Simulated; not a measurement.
# O8Ag4Al4, r2SCAN: a self-consistent calculation at fixed positions

Program: an electronic-structure code (development build), plane waves with its own PAW datasets. The cell is a slab in vacuum. It was generated, and needn't be a real material.

## Input

Lengths are in Å, energies in eV and positions fractional. Keys for the starting density, mixing and convergence are left out.

```yaml
crystal:
  lattice:
    - [5.289116, 0.0, 0.0]
    - [0.035549, 5.366844, 0.0]
    - [0.0, 0.0, 13.980248]
  atoms:
    - { symbol: O, position: [0.454836, 0.094446, 0.206772] }
    - { symbol: O, position: [0.931431, 0.867701, 0.035346] }
    - { symbol: O, position: [0.963545, 0.321107, 0.450148] }
    - { symbol: O, position: [0.436161, 0.602759, 0.272095] }
    - { symbol: O, position: [0.331493, 0.994843, 0.396035] }
    - { symbol: O, position: [0.828246, 0.926313, 0.324984] }
    - { symbol: O, position: [0.82769, 0.45199, 0.1585] }
    - { symbol: O, position: [0.31663, 0.530057, 0.090174] }
    - { symbol: Ag, position: [0.995943, 0.038109, 0.186308] }
    - { symbol: Ag, position: [0.500324, 0.937872, 0.058529] }
    - { symbol: Ag, position: [0.51312, 0.395604, 0.425216] }
    - { symbol: Ag, position: [0.004464, 0.522909, 0.293125] }
    - { symbol: Al, position: [0.022669, 0.018181, 0.421934] }
    - { symbol: Al, position: [0.513097, 0.902893, 0.301945] }
    - { symbol: Al, position: [0.501204, 0.410528, 0.179907] }
    - { symbol: Al, position: [0.998365, 0.549362, 0.057383] }
kpoints:
  mp_grid: { grid: [4, 4, 1], shift: [0.0, 0.0, 0.0] }
magnetization:
  spin_polarized: false
scf:
  occupations: { method: methfessel_paxton, width: 0.044 }
  lower_state_search: "off"
hamiltonian:
  pseudopotentials: { kind: paw }
  xc: r2scan
basis:
  ecutwfc: 500
```

## Result

- Free energy: -37130.9620 eV per cell, -2320.6851 eV per atom (its zero depends on the PAW datasets)
- Energy extrapolated to zero smearing: -37130.9620 eV per cell
- Valence electrons: 136
- k-points at the start of the run: 10
- Spin: not polarised

Electrons near each atom are the smooth valence density's integral over a sphere (radii in Å: O 0.95, Ag 1.40, Al 1.40). The spheres may overlap, only waves up to 11 Å⁻¹ are summed, and the values aren't ionic charges.

| Atom | Electrons |
|---|---|
| O 1 | 5.88 |
| O 2 | 5.64 |
| O 3 | 5.65 |
| O 4 | 5.91 |
| O 5 | 5.89 |
| O 6 | 5.88 |
| O 7 | 5.86 |
| O 8 | 5.84 |
| Ag 9 | 18.01 |
| Ag 10 | 17.91 |
| Ag 11 | 17.83 |
| Ag 12 | 18.04 |
| Al 13 | 4.08 |
| Al 14 | 5.17 |
| Al 15 | 4.87 |
| Al 16 | 3.62 |

Long-wave Fourier components of the smooth valence density, as its integral over the cell times exp(-iG·r), in electrons:

| h k l | d, Å | Re | Im |
|---|---|---|---|
| 0 0 1 | 13.980 | 5.21 | -89.4 |
| 0 0 2 | 6.990 | -6.62 | -1.90 |
| 0 1 0 | 5.367 | 3.25 | -3.61 |
| 1 0 0 | 5.289 | 0.17 | 0.93 |
| 0 1 1 | 5.010 | 24.0 | 19.6 |
| 0 1 -1 | 5.010 | 28.4 | 18.3 |
| 1 0 1 | 4.947 | 1.26 | -9.76 |
| 1 0 -1 | 4.947 | 0.11 | 10.2 |
| 0 0 3 | 4.660 | 2.34 | -24.2 |
| 0 1 2 | 4.257 | 12.5 | -24.2 |
| 0 1 -2 | 4.257 | -0.83 | 20.8 |
| 1 0 2 | 4.218 | -27.2 | -4.34 |
| 1 0 -2 | 4.218 | -27.6 | 2.30 |
| 1 1 0 | 3.780 | -1.02 | 1.72 |

This state isn't known to be the ground state.
